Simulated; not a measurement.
# Ge2Cl6Rb2, a composed functional: a self-consistent calculation at fixed positions

Program: an electronic-structure code (development build), plane waves with its own PAW datasets. The cell is strained, with displaced atoms. It was generated, and needn't be a real material.

## Input

Lengths are in Å, energies in eV and positions fractional. Keys for the starting density, mixing and convergence are left out.

```yaml
crystal:
  lattice:
    - [7.971521, -0.021045, -0.011687]
    - [-0.018287, 6.926242, -0.004658]
    - [-1.636527, 0.000564, 5.544093]
  atoms:
    - { symbol: Ge, position: [0.112286, 0.251494, 0.044022] }
    - { symbol: Ge, position: [0.843033, 0.750276, 0.906447] }
    - { symbol: Cl, position: [0.116839, 0.219541, 0.673468] }
    - { symbol: Cl, position: [0.859715, 0.746604, 0.33248] }
    - { symbol: Cl, position: [0.308425, 0.987636, 0.223256] }
    - { symbol: Cl, position: [0.676758, 0.481284, 0.803748] }
    - { symbol: Cl, position: [0.671164, 0.979568, 0.826787] }
    - { symbol: Cl, position: [0.356392, 0.459247, 0.205205] }
    - { symbol: Rb, position: [0.694844, 0.243984, 0.291222] }
    - { symbol: Rb, position: [0.301204, 0.745205, 0.716462] }
kpoints:
  mp_grid: { grid: [3, 3, 3], shift: [0.0, 0.0, 0.0] }
magnetization:
  spin_polarized: false
scf:
  occupations: { method: fermi_dirac }
  lower_state_search: "off"
hamiltonian:
  pseudopotentials: { kind: paw }
  xc: { exchange: r2scan, correlation: pbesol }
basis:
  ecutwfc: 500
```

## Result

- Free energy: -21719.4887 eV per cell, -2171.9489 eV per atom (its zero depends on the PAW datasets)
- Energy extrapolated to zero smearing: -21719.4887 eV per cell
- Valence electrons: 88
- k-points at the start of the run: 14
- Spin: not polarised

Electrons near each atom are the smooth valence density's integral over a sphere (radii in Å: Ge 1.40, Cl 1.28, Rb 1.40). The spheres may overlap, only waves up to 11 Å⁻¹ are summed, and the values aren't ionic charges.

| Atom | Electrons |
|---|---|
| Ge 1 | 12.78 |
| Ge 2 | 13.03 |
| Cl 3 | 6.31 |
| Cl 4 | 6.23 |
| Cl 5 | 6.25 |
| Cl 6 | 6.29 |
| Cl 7 | 6.39 |
| Cl 8 | 6.26 |
| Rb 9 | 7.47 |
| Rb 10 | 7.45 |

Long-wave Fourier components of the smooth valence density, as its integral over the cell times exp(-iG·r), in electrons:

| h k l | d, Å | Re | Im |
|---|---|---|---|
| 1 0 0 | 7.642 | 8.65 | 3.30 |
| 0 1 0 | 6.926 | 1.14 | -0.81 |
| 0 0 1 | 5.542 | 20.2 | 2.68 |
| 1 0 -1 | 5.252 | 15.1 | -0.57 |
| 1 -1 0 | 5.146 | 15.7 | 0.64 |
| 1 1 0 | 5.118 | -12.1 | -3.48 |
| 0 1 -1 | 4.330 | 12.5 | -1.54 |
| 0 1 1 | 4.324 | -13.2 | -1.58 |
| 1 -1 -1 | 4.190 | 18.4 | 2.27 |
| 1 1 -1 | 4.180 | -18.6 | 0.49 |
| 1 0 1 | 3.980 | 1.41 | 3.99 |
| 2 0 0 | 3.821 | -21.0 | -0.69 |
| 2 0 -1 | 3.672 | -9.35 | -0.81 |
| 0 2 0 | 3.463 | -22.5 | 2.67 |

This state isn't known to be the ground state.
